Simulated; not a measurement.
# CdHg2Se4, HSE06: a self-consistent calculation at fixed positions

Program: an electronic-structure code (development build), plane waves with its own PAW datasets. The cell is a known structure type with other elements put in, then strained and with its atoms displaced. It was generated, and needn't be a real material.

## Input

Lengths are in Å, energies in eV and positions fractional. Keys for the starting density, mixing and convergence are left out.

```yaml
crystal:
  lattice:
    - [0.00621, 5.801445, 0.003122]
    - [5.799189, 0.00621, -0.013862]
    - [2.916551, 2.900708, -5.798834]
  atoms:
    - { symbol: Cd, position: [0.003777, 0.988822, 0.005001] }
    - { symbol: Hg, position: [0.482282, 0.489001, 0.997157] }
    - { symbol: Hg, position: [0.725869, 0.241249, 0.507654] }
    - { symbol: Se, position: [0.372459, 0.379962, 0.729233] }
    - { symbol: Se, position: [0.619403, 0.110734, 0.248746] }
    - { symbol: Se, position: [0.883316, 0.885769, 0.740049] }
    - { symbol: Se, position: [0.12247, 0.610412, 0.261416] }
kpoints:
  mp_grid: { grid: [2, 2, 2], shift: [0, 0, 0] }
magnetization:
  spin_polarized: false
scf:
  occupations: { method: fermi_dirac }
hamiltonian:
  pseudopotentials: { kind: paw }
  xc: hse06
basis:
  ecutwfc: 420
```

## Result

The hybrid ran on the mesh above. Its free energy and density were then corrected to a 4×4×3 mesh, by adding the change that a PBE run showed between the two meshes.

- Free energy: -57773.2753 eV per cell, -8253.3250 eV per atom (its zero depends on the PAW datasets)
- Valence electrons: 124
- k-points at the start of the run: 8
- Spin: not polarised

Electrons near each atom are the smooth valence density's integral over a sphere (radii in Å: Cd 1.40, Hg 1.40, Se 1.40). The spheres may overlap, only waves up to 11 Å⁻¹ are summed, and the values aren't ionic charges.

| Atom | Electrons |
|---|---|
| Cd 1 | 18.92 |
| Hg 2 | 18.70 |
| Hg 3 | 18.80 |
| Se 4 | 15.11 |
| Se 5 | 15.02 |
| Se 6 | 14.99 |
| Se 7 | 15.04 |

Long-wave Fourier components of the smooth valence density, as its integral over the cell times exp(-iG·r), in electrons:

| h k l | d, Å | Re | Im |
|---|---|---|---|
| 0 0 1 | 5.793 | 14.0 | 0.47 |
| 0 1 1 | 5.196 | 2.09 | 16.3 |
| 1 0 0 | 5.190 | -1.56 | 13.4 |
| 1 0 1 | 5.185 | 2.48 | -17.3 |
| 0 1 0 | 5.176 | 1.64 | -17.0 |
| 1 1 1 | 4.106 | 15.7 | 2.25 |
| 1 -1 0 | 4.097 | 15.8 | 0.15 |
| 1 1 2 | 3.354 | 45.2 | -41.8 |
| 1 -1 -1 | 3.352 | 39.0 | -45.0 |
| 1 1 0 | 3.346 | 39.8 | 52.0 |
| 1 -1 1 | 3.339 | 40.5 | 45.7 |
| 0 1 2 | 3.222 | -2.37 | -14.4 |
| 1 0 -1 | 3.217 | 3.06 | -13.5 |
| 1 0 2 | 3.213 | -0.14 | 12.6 |

This state isn't known to be the ground state.
